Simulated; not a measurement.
# N8B4Mg4, r2SCAN: a self-consistent calculation at fixed positions

Program: an electronic-structure code (development build), plane waves with its own PAW datasets. The cell is a known structure type with other elements put in, at an estimated volume. It was generated, and needn't be a real material.

## Input

Lengths are in Å, energies in eV and positions fractional. Keys for the starting density, mixing and convergence are left out.

```yaml
crystal:
  lattice:
    - [4.979044, 0.0, 0.0]
    - [0.0, 6.111094, 0.0]
    - [0.0, 0.0, 4.708146]
  atoms:
    - { symbol: "N", position: [0.04855, 0.09562, 0.3472] }
    - { symbol: "N", position: [0.95145, 0.90438, 0.8472] }
    - { symbol: "N", position: [0.45145, 0.59562, 0.8472] }
    - { symbol: "N", position: [0.54855, 0.40438, 0.3472] }
    - { symbol: "N", position: [0.10859, 0.65527, 0.4102] }
    - { symbol: "N", position: [0.89141, 0.34473, 0.9102] }
    - { symbol: "N", position: [0.39141, 0.15527, 0.9102] }
    - { symbol: "N", position: [0.60859, 0.84473, 0.4102] }
    - { symbol: B, position: [0.0693, 0.1249, 0.0] }
    - { symbol: B, position: [0.9307, 0.8751, 0.5] }
    - { symbol: B, position: [0.4307, 0.6249, 0.5] }
    - { symbol: B, position: [0.5693, 0.3751, 0.0] }
    - { symbol: Mg, position: [0.08448, 0.62255, 0.9866] }
    - { symbol: Mg, position: [0.91552, 0.37745, 0.4866] }
    - { symbol: Mg, position: [0.41552, 0.12255, 0.4866] }
    - { symbol: Mg, position: [0.58448, 0.87745, 0.9866] }
kpoints:
  mp_grid: { grid: [4, 3, 4], shift: [0.5, 0.5, 0.0] }
magnetization:
  spin_polarized: false
scf:
  occupations: { method: fermi_dirac, width: 0.0285 }
  lower_state_search: "off"
hamiltonian:
  pseudopotentials: { kind: paw }
  xc: r2scan
basis:
  ecutwfc: 500
```

## Result

- Free energy: -11417.1465 eV per cell, -713.5717 eV per atom (its zero depends on the PAW datasets)
- Energy extrapolated to zero smearing: -11417.1287 eV per cell
- Valence electrons: 92
- k-points at the start of the run: 12
- Spin: not polarised

Electrons near each atom are the smooth valence density's integral over a sphere (radii in Å: N 1.02, B 1.15, Mg 1.40). The spheres may overlap, only waves up to 11 Å⁻¹ are summed, and the values aren't ionic charges.

| Atom | Electrons |
|---|---|
| N 1 | 5.08 |
| N 2 | 5.08 |
| N 3 | 5.08 |
| N 4 | 5.08 |
| N 5 | 5.03 |
| N 6 | 5.03 |
| N 7 | 5.03 |
| N 8 | 5.03 |
| B 9 | 3.53 |
| B 10 | 3.53 |
| B 11 | 3.53 |
| B 12 | 3.53 |
| Mg 13 | 10.08 |
| Mg 14 | 10.08 |
| Mg 15 | 10.08 |
| Mg 16 | 10.08 |

Long-wave Fourier components of the smooth valence density, as its integral over the cell times exp(-iG·r), in electrons:

| h k l | d, Å | Re | Im |
|---|---|---|---|
| 1 1 0 | 3.860 | -9.47 | 0.00 |
| 1 -1 0 | 3.860 | -9.47 | 0.00 |
| 0 1 1 | 3.730 | -2.16 | 11.1 |
| 0 1 -1 | 3.730 | 2.16 | 11.1 |
| 0 2 0 | 3.055 | 0.76 | 0.00 |
| 1 1 1 | 2.985 | -1.09 | 6.78 |
| 1 1 -1 | 2.985 | 1.09 | 6.78 |
| 1 -1 1 | 2.985 | -1.09 | 6.78 |
| 1 -1 -1 | 2.985 | 1.09 | 6.78 |
| 1 2 0 | 2.604 | -25.9 | 0.00 |
| 1 -2 0 | 2.604 | 25.9 | 0.00 |
| 2 0 0 | 2.490 | 27.0 | 0.00 |
| 0 0 2 | 2.354 | 28.9 | 24.5 |
| 2 1 0 | 2.306 | 18.8 | 0.00 |

This state isn't known to be the ground state.
